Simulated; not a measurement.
# Y2Mn2O6, LDA: a self-consistent calculation at fixed positions

Program: an electronic-structure code (development build), plane waves with its own PAW datasets. The cell matches entry 2300162 of the Crystallography Open Database, at 1.016 times its volume per atom.

## Input

Lengths are in Å, energies in eV and positions fractional. Keys for the starting density, mixing and convergence are left out.

```yaml
crystal:
  lattice:
    - [1.824769, 3.160603, 0.0]
    - [-3.649547, 0.0, 0.0]
    - [0.0, 0.0, 11.414292]
  atoms:
    - { symbol: "Y", position: [0.0, 0.0, 0.0] }
    - { symbol: "Y", position: [0.0, 0.0, 0.5] }
    - { symbol: Mn, position: [0.66667, 0.33334, 0.25] }
    - { symbol: Mn, position: [0.33333, 0.66667, 0.75] }
    - { symbol: O, position: [0.0, 0.0, 0.25] }
    - { symbol: O, position: [0.0, 0.0, 0.75] }
    - { symbol: O, position: [0.66667, 0.33334, 0.08707] }
    - { symbol: O, position: [0.33333, 0.66667, 0.58707] }
    - { symbol: O, position: [0.66667, 0.33334, 0.41293] }
    - { symbol: O, position: [0.33334, 0.66667, 0.91293] }
kpoints:
  mp_grid: { grid: [6, 6, 2], shift: [0.0, 0.0, 0.0] }
magnetization:
  spin_polarized: false
scf:
  occupations: { method: methfessel_paxton, width: 0.0934 }
  lower_state_search: "off"
hamiltonian:
  pseudopotentials: { kind: paw }
  xc: lda
basis:
  ecutwfc: 420
```

## Result

- Free energy: -18512.2189 eV per cell, -1851.2219 eV per atom (its zero depends on the PAW datasets)
- Energy extrapolated to zero smearing: -18512.2175 eV per cell
- Valence electrons: 88
- k-points at the start of the run: 14
- Spin: not polarised

Electrons near each atom are the smooth valence density's integral over a sphere (radii in Å: Y 1.40, Mn 1.40, O 0.95). The spheres may overlap, only waves up to 11 Å⁻¹ are summed, and the values aren't ionic charges.

| Atom | Electrons |
|---|---|
| Y 1 | 8.92 |
| Y 2 | 8.92 |
| Mn 3 | 15.01 |
| Mn 4 | 15.01 |
| O 5 | 5.51 |
| O 6 | 5.51 |
| O 7 | 5.71 |
| O 8 | 5.71 |
| O 9 | 5.71 |
| O 10 | 5.71 |

Long-wave Fourier components of the smooth valence density, as its integral over the cell times exp(-iG·r), in electrons:

| h k l | d, Å | Re | Im |
|---|---|---|---|
| 0 0 2 | 5.707 | -10.2 | 0.00 |
| 0 1 0 | 3.161 | 0.38 | 0.00 |
| 1 0 0 | 3.161 | 0.38 | 0.00 |
| 1 -1 0 | 3.161 | 0.38 | 0.00 |
| 0 1 1 | 3.046 | -26.2 | 0.00 |
| 0 1 -1 | 3.046 | 26.2 | 0.00 |
| 1 0 1 | 3.046 | 26.2 | 0.00 |
| 1 0 -1 | 3.046 | -26.2 | 0.00 |
| 1 -1 1 | 3.046 | -26.2 | 0.00 |
| 1 -1 -1 | 3.046 | 26.2 | 0.00 |
| 0 0 4 | 2.854 | 28.4 | 0.00 |
| 1 0 2 | 2.765 | 7.02 | 0.00 |
| 1 0 -2 | 2.765 | 7.02 | 0.00 |
| 0 1 2 | 2.765 | 7.02 | 0.00 |

This state isn't known to be the ground state.
